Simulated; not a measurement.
# SrAs2Cu4, a composed functional: a self-consistent calculation at fixed positions

Program: an electronic-structure code (development build), plane waves with its own PAW datasets. The cell is strained, with displaced atoms. It was generated, and needn't be a real material.

## Input

Lengths are in Å, energies in eV and positions fractional. Keys for the starting density, mixing and convergence are left out.

```yaml
crystal:
  lattice:
    - [2.141052, 3.690591, -0.010938]
    - [-2.127894, 3.682995, 0.000749]
    - [-0.026123, -2.468804, 8.012717]
  atoms:
    - { symbol: Sr, position: [0.993498, 0.976511, 0.986119] }
    - { symbol: As, position: [0.220629, 0.275119, 0.73738] }
    - { symbol: As, position: [0.743148, 0.742433, 0.245663] }
    - { symbol: Cu, position: [0.109663, 0.162182, 0.425817] }
    - { symbol: Cu, position: [0.83549, 0.863975, 0.565933] }
    - { symbol: Cu, position: [0.44102, 0.446504, 0.314282] }
    - { symbol: Cu, position: [0.553403, 0.560864, 0.68868] }
kpoints:
  mp_grid: { grid: [5, 5, 3], shift: [0.5, 0.0, 0.5] }
magnetization:
  spin_polarized: false
scf:
  occupations: { method: fermi_dirac }
  lower_state_search: "off"
hamiltonian:
  pseudopotentials: { kind: paw }
  xc: { exchange: slater, correlation: lda }
basis:
  ecutwfc: 420
```

## Result

- Free energy: -39216.4559 eV per cell, -5602.3508 eV per atom (its zero depends on the PAW datasets)
- Energy extrapolated to zero smearing: -39216.4378 eV per cell
- Valence electrons: 116
- k-points at the start of the run: 38
- Spin: not polarised

Electrons near each atom are the smooth valence density's integral over a sphere (radii in Å: Sr 1.40, As 1.40, Cu 1.40). The spheres may overlap, only waves up to 11 Å⁻¹ are summed, and the values aren't ionic charges.

| Atom | Electrons |
|---|---|
| Sr 1 | 8.04 |
| As 2 | 14.21 |
| As 3 | 14.14 |
| Cu 4 | 18.55 |
| Cu 5 | 18.54 |
| Cu 6 | 18.61 |
| Cu 7 | 18.65 |

Long-wave Fourier components of the smooth valence density, as its integral over the cell times exp(-iG·r), in electrons:

| h k l | d, Å | Re | Im |
|---|---|---|---|
| 0 0 1 | 8.009 | -39.0 | -0.01 |
| 0 0 2 | 4.005 | -19.6 | 0.07 |
| 1 0 0 | 3.654 | -2.08 | 3.41 |
| 0 1 0 | 3.648 | -7.61 | 0.12 |
| 1 1 -1 | 3.646 | -1.77 | 1.73 |
| 1 0 -1 | 3.542 | -3.68 | -2.25 |
| 0 1 -1 | 3.523 | -1.07 | 3.08 |
| 1 1 0 | 3.522 | -0.17 | -1.03 |
| 0 1 1 | 3.148 | 0.37 | 2.54 |
| 1 1 -2 | 3.146 | -3.13 | -1.98 |
| 1 0 1 | 3.142 | -0.21 | -1.28 |
| 1 0 -2 | 2.940 | 11.2 | -0.75 |
| 0 1 -2 | 2.921 | 12.3 | 0.30 |
| 1 1 1 | 2.921 | 7.08 | 0.35 |

This state isn't known to be the ground state.
